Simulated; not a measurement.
# K2Na2S2F8, a composed functional: a self-consistent calculation at fixed positions

Program: an electronic-structure code (development build), plane waves with its own PAW datasets. The cell is disordered. It was generated, and needn't be a real material.

## Input

Lengths are in Å, energies in eV and positions fractional. Keys for the starting density, mixing and convergence are left out.

```yaml
crystal:
  lattice:
    - [6.420832, 0.0409, -0.056064]
    - [-0.712571, 6.222932, 0.433738]
    - [0.857427, 0.044316, 5.407187]
  atoms:
    - { symbol: K, position: [0.351729, 0.195775, 0.134962] }
    - { symbol: Na, position: [0.635176, 0.356805, 0.575159] }
    - { symbol: Na, position: [0.837528, 0.053105, 0.907916] }
    - { symbol: K, position: [0.446672, 0.828948, 0.617356] }
    - { symbol: S, position: [0.783375, 0.437594, 0.086654] }
    - { symbol: S, position: [0.13788, 0.570232, 0.036627] }
    - { symbol: F, position: [0.763251, 0.699447, 0.297687] }
    - { symbol: F, position: [0.461864, 0.78309, 0.132655] }
    - { symbol: F, position: [0.091388, 0.473917, 0.69728] }
    - { symbol: F, position: [0.990866, 0.746009, 0.731079] }
    - { symbol: F, position: [0.131568, 0.87704, 0.967635] }
    - { symbol: F, position: [0.967599, 0.562869, 0.383363] }
    - { symbol: F, position: [0.669155, 0.690805, 0.951291] }
    - { symbol: F, position: [0.937854, 0.058378, 0.320408] }
kpoints:
  mp_grid: { grid: [3, 3, 4], shift: [0.5, 0.0, 0.5] }
magnetization:
  spin_polarized: false
scf:
  occupations: { method: fermi_dirac }
  lower_state_search: "off"
hamiltonian:
  pseudopotentials: { kind: paw }
  xc: { exchange: b88, correlation: lda }
basis:
  ecutwfc: 420
```

## Result

- Free energy: -14509.2819 eV per cell, -1036.3773 eV per atom (its zero depends on the PAW datasets)
- Energy extrapolated to zero smearing: -14509.1477 eV per cell
- Valence electrons: 104
- k-points at the start of the run: 18
- Spin: not polarised

Electrons near each atom are the smooth valence density's integral over a sphere (radii in Å: K 1.40, Na 1.40, S 1.32, F 0.96). The spheres may overlap, only waves up to 11 Å⁻¹ are summed, and the values aren't ionic charges.

| Atom | Electrons |
|---|---|
| K 1 | 7.89 |
| Na 2 | 8.21 |
| Na 3 | 8.28 |
| K 4 | 7.86 |
| S 5 | 5.26 |
| S 6 | 5.11 |
| F 7 | 6.67 |
| F 8 | 6.68 |
| F 9 | 6.63 |
| F 10 | 6.65 |
| F 11 | 6.70 |
| F 12 | 6.64 |
| F 13 | 6.68 |
| F 14 | 6.63 |

Long-wave Fourier components of the smooth valence density, as its integral over the cell times exp(-iG·r), in electrons:

| h k l | d, Å | Re | Im |
|---|---|---|---|
| 1 0 0 | 6.306 | 12.2 | 12.3 |
| 0 1 0 | 6.224 | -4.92 | 20.4 |
| 0 0 1 | 5.399 | 11.7 | -1.75 |
| 1 -1 0 | 4.717 | -2.75 | -6.09 |
| 1 0 1 | 4.458 | 2.94 | -0.59 |
| 0 1 1 | 4.240 | 7.23 | 4.23 |
| 1 1 0 | 4.190 | -3.51 | -2.61 |
| 0 1 -1 | 3.934 | 13.2 | 7.73 |
| 1 0 -1 | 3.818 | -3.07 | -7.71 |
| 1 -1 1 | 3.661 | 6.93 | -5.59 |
| 1 1 1 | 3.589 | -7.27 | 6.16 |
| 1 -1 -1 | 3.453 | 9.78 | 13.7 |
| 2 0 0 | 3.153 | 8.68 | 1.09 |
| 0 2 0 | 3.112 | -5.44 | -1.34 |

This state isn't known to be the ground state.
